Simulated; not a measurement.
# Bi2Se2, PBE: a self-consistent calculation at fixed positions

Program: an electronic-structure code (development build), plane waves with its own PAW datasets. The cell matches entry 4342497 of the Crystallography Open Database, at 0.981 times its volume per atom.

## Input

Lengths are in Å, energies in eV and positions fractional. Keys for the starting density, mixing and convergence are left out.

```yaml
crystal:
  lattice:
    - [3.062613, 2.914336, 0.0]
    - [3.062613, -2.914336, 0.0]
    - [0.995203, 0.0, -11.370673]
  atoms:
    - { symbol: Bi, position: [0.8018, 0.8018, 0.3518] }
    - { symbol: Bi, position: [0.1982, 0.1982, 0.6482] }
    - { symbol: Se, position: [0.7311, 0.7311, 0.5971] }
    - { symbol: Se, position: [0.2689, 0.2689, 0.4029] }
kpoints:
  mp_grid: { grid: [4, 4, 2], shift: [0.0, 0.0, 0.5] }
magnetization:
  spin_polarized: false
scf:
  occupations: { method: fermi_dirac, width: 0.0157 }
  lower_state_search: "off"
hamiltonian:
  pseudopotentials: { kind: paw }
  xc: pbe
basis:
  ecutwfc: 420
```

## Result

- Free energy: -35731.2415 eV per cell, -8932.8104 eV per atom (its zero depends on the PAW datasets)
- Energy extrapolated to zero smearing: -35731.2393 eV per cell
- Valence electrons: 62
- k-points at the start of the run: 10
- Spin: not polarised

Electrons near each atom are the smooth valence density's integral over a sphere (radii in Å: Bi 1.40, Se 1.40). The spheres may overlap, only waves up to 11 Å⁻¹ are summed, and the values aren't ionic charges.

| Atom | Electrons |
|---|---|
| Bi 1 | 12.69 |
| Bi 2 | 12.69 |
| Se 3 | 14.94 |
| Se 4 | 14.94 |

Long-wave Fourier components of the smooth valence density, as its integral over the cell times exp(-iG·r), in electrons:

| h k l | d, Å | Re | Im |
|---|---|---|---|
| 0 0 1 | 11.371 | -42.4 | 0.00 |
| 0 0 2 | 5.685 | 2.77 | 0.00 |
| 0 1 0 | 4.215 | 3.58 | 0.00 |
| 1 0 0 | 4.215 | 3.58 | 0.00 |
| 0 1 1 | 4.032 | -0.53 | 0.00 |
| 1 0 1 | 4.032 | -0.53 | 0.00 |
| 0 1 -1 | 3.877 | -2.05 | 0.00 |
| 1 0 -1 | 3.877 | -2.05 | 0.00 |
| 0 0 3 | 3.790 | 24.6 | 0.00 |
| 0 1 2 | 3.488 | 3.05 | 0.00 |
| 1 0 2 | 3.488 | 3.05 | 0.00 |
| 0 1 -2 | 3.292 | -8.30 | 0.00 |
| 1 0 -2 | 3.292 | -8.30 | 0.00 |
| 1 1 0 | 3.051 | -34.0 | 0.00 |

This state isn't known to be the ground state.
